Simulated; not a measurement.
# Sr2Cu6P5, PBE: a self-consistent calculation at fixed positions

Program: an electronic-structure code (development build), plane waves with its own PAW datasets. The cell is disordered. It was generated, and needn't be a real material.

## Input

Lengths are in Å, energies in eV and positions fractional. Keys for the starting density, mixing and convergence are left out.

```yaml
crystal:
  lattice:
    - [5.551179, 0.39265, -1.899079]
    - [-0.208263, 6.254779, -0.687616]
    - [-0.811397, -0.186346, 6.670343]
  atoms:
    - { symbol: Sr, position: [0.458432, 0.77425, 0.846048] }
    - { symbol: Sr, position: [0.965566, 0.848739, 0.328307] }
    - { symbol: Cu, position: [0.326977, 0.303435, 0.708971] }
    - { symbol: Cu, position: [0.687413, 0.336447, 0.601495] }
    - { symbol: Cu, position: [0.025255, 0.065476, 0.754217] }
    - { symbol: Cu, position: [0.281226, 0.032198, 0.161096] }
    - { symbol: Cu, position: [0.271518, 0.467727, 0.346715] }
    - { symbol: Cu, position: [0.904476, 0.693503, 0.755301] }
    - { symbol: P, position: [0.605563, 0.929136, 0.50146] }
    - { symbol: P, position: [0.583542, 0.562062, 0.231728] }
    - { symbol: P, position: [0.024227, 0.3965, 0.964336] }
    - { symbol: P, position: [0.660775, 0.210848, 0.238952] }
    - { symbol: P, position: [0.762878, 0.144256, 0.950347] }
kpoints:
  mp_grid: { grid: [4, 3, 3], shift: [0.0, 0.0, 0.0] }
magnetization:
  spin_polarized: false
scf:
  occupations: { method: fermi_dirac }
  lower_state_search: "off"
hamiltonian:
  pseudopotentials: { kind: paw }
  xc: pbe
basis:
  ecutwfc: 420
```

## Result

- Free energy: -50615.7167 eV per cell, -3893.5167 eV per atom (its zero depends on the PAW datasets)
- Energy extrapolated to zero smearing: -50615.6301 eV per cell
- Valence electrons: 159
- k-points at the start of the run: 19
- Spin: not polarised

Electrons near each atom are the smooth valence density's integral over a sphere (radii in Å: Sr 1.40, Cu 1.40, P 1.39). The spheres may overlap, only waves up to 11 Å⁻¹ are summed, and the values aren't ionic charges.

| Atom | Electrons |
|---|---|
| Sr 1 | 8.18 |
| Sr 2 | 8.26 |
| Cu 3 | 18.35 |
| Cu 4 | 18.78 |
| Cu 5 | 18.92 |
| Cu 6 | 18.55 |
| Cu 7 | 18.57 |
| Cu 8 | 18.58 |
| P 9 | 4.55 |
| P 10 | 4.57 |
| P 11 | 4.69 |
| P 12 | 4.81 |
| P 13 | 4.81 |

Long-wave Fourier components of the smooth valence density, as its integral over the cell times exp(-iG·r), in electrons:

| h k l | d, Å | Re | Im |
|---|---|---|---|
| 0 1 0 | 6.240 | 1.12 | -21.1 |
| 0 0 1 | 6.010 | -13.3 | 27.2 |
| 1 0 0 | 5.290 | 6.97 | -16.6 |
| 1 0 -1 | 5.252 | 29.6 | -26.5 |
| 0 1 -1 | 4.596 | 13.7 | 13.2 |
| 1 1 -1 | 4.262 | -10.6 | -25.6 |
| 0 1 1 | 4.104 | 29.1 | 9.83 |
| 1 1 0 | 4.064 | 1.83 | 11.5 |
| 1 -1 0 | 4.007 | 28.5 | -21.3 |
| 1 -1 -1 | 3.812 | -14.9 | -18.2 |
| 1 0 1 | 3.323 | -16.8 | 8.63 |
| 1 0 -2 | 3.294 | -25.4 | 8.41 |
| 0 2 0 | 3.120 | 2.50 | 7.08 |
| 1 1 -2 | 3.087 | 32.4 | -6.78 |

This state isn't known to be the ground state.
